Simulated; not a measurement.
# CuPO4, r2SCAN +U with spin-orbit coupling: a self-consistent calculation at fixed positions

Program: an electronic-structure code (development build), plane waves with its own PAW datasets. The cell is a known structure type with other elements put in, at an estimated volume. It was generated, and needn't be a real material.

## Input

Lengths are in Å, energies in eV and positions fractional. Keys for the starting density, mixing and convergence are left out.

```yaml
crystal:
  lattice:
    - [-2.38956, 2.38956, 3.238098]
    - [2.38956, -2.38956, 3.238098]
    - [2.38956, 2.38956, -3.238098]
  atoms:
    - { symbol: Cu, position: [0.0, 0.0, 0.0], spin: 1, spin_axis: [0.7189, 0.22209, 0.65868] }
    - { symbol: P, position: [0.25, 0.75, 0.5] }
    - { symbol: O, position: [0.389, 0.35, 0.503] }
    - { symbol: O, position: [0.65, 0.153, 0.039] }
    - { symbol: O, position: [0.847, 0.886, 0.497] }
    - { symbol: O, position: [0.114, 0.611, 0.961] }
kpoints:
  mp_grid: { grid: [5, 5, 5], shift: [0.5, 0.5, 0.5] }
magnetization:
  noncollinear: true
  spin_orbit: true
scf:
  occupations: { method: fermi_dirac, width: 0.018 }
hamiltonian:
  pseudopotentials: { kind: paw_fr }
  xc: r2scan
  hubbard:
    projectors: all-electron-ortho-atomic
    sites: [{ species: Cu, l: d, u: 7.5, j: 0.71 }]
basis:
  ecutwfc: 500
```

## Result

- Free energy: -9650.3006 eV per cell, -1608.3834 eV per atom (its zero depends on the PAW datasets)
- Energy extrapolated to zero smearing: -9650.2984 eV per cell
- Valence electrons: 48
- k-points at the start of the run: 125
- Spin: spinor wavefunctions
- Total spin moment of the cell: about (0.0, 0.0, 0.0) μB

Electrons near each atom are the smooth valence density's integral over a sphere (radii in Å: Cu 1.40, P 1.39, O 0.95). The spheres may overlap, only waves up to 11 Å⁻¹ are summed, and the values aren't ionic charges. The spin moments are the program's own, under a smooth weight round each atom that overlaps its neighbours', so an atom can show some of a neighbour's spin and they needn't add up to the total.

| Atom | Electrons | Spin moment (x, y, z), μB |
|---|---|---|
| Cu 1 | 19.58 | 0.44, 0.14, 0.40 |
| P 2 | 4.31 | 0.03, 0.01, 0.03 |
| O 3 | 5.45 | -0.10, -0.03, -0.09 |
| O 4 | 5.45 | -0.10, -0.03, -0.09 |
| O 5 | 5.45 | -0.10, -0.03, -0.09 |
| O 6 | 5.45 | -0.10, -0.03, -0.09 |

Eigenvalues of the Hubbard occupation matrices (spin and orbital together):

- Cu 1 3d: 0.30 0.97 0.98 0.98 0.99 0.99 0.99 0.99 0.99 0.99

Long-wave Fourier components of the smooth valence density, as its integral over the cell times exp(-iG·r), in electrons:

| h k l | d, Å | Re | Im |
|---|---|---|---|
| 0 1 0 | 3.845 | 15.6 | 0.58 |
| 0 1 -1 | 3.845 | 15.6 | -0.58 |
| 1 0 0 | 3.845 | 15.6 | -0.58 |
| 1 0 -1 | 3.845 | 15.6 | 0.58 |
| 0 0 1 | 3.379 | 13.1 | 0.00 |
| 1 -1 0 | 3.379 | 13.1 | 0.00 |
| 1 1 -1 | 3.238 | 14.7 | 0.00 |
| 1 -1 1 | 2.390 | -0.54 | 0.00 |
| 1 -1 -1 | 2.390 | -0.54 | 0.00 |
| 0 2 -1 | 2.338 | 13.4 | -13.9 |
| 1 1 0 | 2.338 | 13.4 | 13.9 |
| 1 1 -2 | 2.338 | 13.4 | 13.9 |
| 2 0 -1 | 2.338 | 13.4 | -13.9 |
| 0 1 1 | 2.030 | 9.58 | -1.42 |

A later search on this cell and these settings reached a lower state, so the state above isn't the ground state.
